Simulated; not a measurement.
# Os2In6, a composed functional: a self-consistent calculation at fixed positions

Program: an electronic-structure code (development build), plane waves with its own PAW datasets. The cell is disordered. It was generated, and needn't be a real material.

## Input

Lengths are in Å, energies in eV and positions fractional. Keys for the starting density, mixing and convergence are left out.

```yaml
crystal:
  lattice:
    - [5.888864, -0.098576, 0.374583]
    - [0.110637, 6.166506, -0.371036]
    - [0.964562, 0.100993, 5.68136]
  atoms:
    - { symbol: Os, position: [0.982564, 0.862437, 0.801212] }
    - { symbol: Os, position: [0.133648, 0.764249, 0.281044] }
    - { symbol: In, position: [0.83922, 0.393755, 0.548191] }
    - { symbol: In, position: [0.343807, 0.348031, 0.374704] }
    - { symbol: In, position: [0.390122, 0.092013, 0.918556] }
    - { symbol: In, position: [0.391445, 0.570476, 0.823834] }
    - { symbol: In, position: [0.70697, 0.012732, 0.277964] }
    - { symbol: In, position: [0.793256, 0.471094, 0.062223] }
kpoints:
  mp_grid: { grid: [3, 3, 3], shift: [0.0, 0.0, 0.5] }
magnetization:
  spin_polarized: false
scf:
  occupations: { method: gaussian, width: 0.0374 }
  lower_state_search: "off"
hamiltonian:
  pseudopotentials: { kind: paw }
  xc: { exchange: r2scan, correlation: pbesol }
basis:
  ecutwfc: 500
```

## Result

- Free energy: -56538.4405 eV per cell, -7067.3051 eV per atom (its zero depends on the PAW datasets)
- Energy extrapolated to zero smearing: -56538.4376 eV per cell
- Valence electrons: 110
- k-points at the start of the run: 14
- Spin: not polarised

Electrons near each atom are the smooth valence density's integral over a sphere (radii in Å: Os 1.40, In 1.40). The spheres may overlap, only waves up to 11 Å⁻¹ are summed, and the values aren't ionic charges.

| Atom | Electrons |
|---|---|
| Os 1 | 14.38 |
| Os 2 | 14.43 |
| In 3 | 11.44 |
| In 4 | 11.46 |
| In 5 | 11.37 |
| In 6 | 11.43 |
| In 7 | 11.38 |
| In 8 | 11.44 |

Long-wave Fourier components of the smooth valence density, as its integral over the cell times exp(-iG·r), in electrons:

| h k l | d, Å | Re | Im |
|---|---|---|---|
| 0 1 0 | 6.174 | -5.50 | 4.23 |
| 1 0 0 | 5.744 | 5.52 | -1.30 |
| 0 0 1 | 5.606 | 6.10 | -4.66 |
| 1 0 1 | 4.570 | -2.98 | -1.12 |
| 0 1 -1 | 4.234 | 9.32 | 9.20 |
| 1 1 0 | 4.219 | 11.0 | 17.5 |
| 1 -1 0 | 4.192 | -5.09 | -20.0 |
| 0 1 1 | 4.072 | 2.80 | 5.79 |
| 1 -1 1 | 3.721 | 4.57 | 1.98 |
| 1 1 1 | 3.627 | 7.44 | -0.27 |
| 1 0 -1 | 3.619 | -8.15 | -0.94 |
| 1 1 -1 | 3.163 | -11.5 | -9.47 |
| 0 2 0 | 3.087 | 11.4 | 14.0 |
| 1 -1 -1 | 3.083 | -0.47 | -20.2 |

This state isn't known to be the ground state.
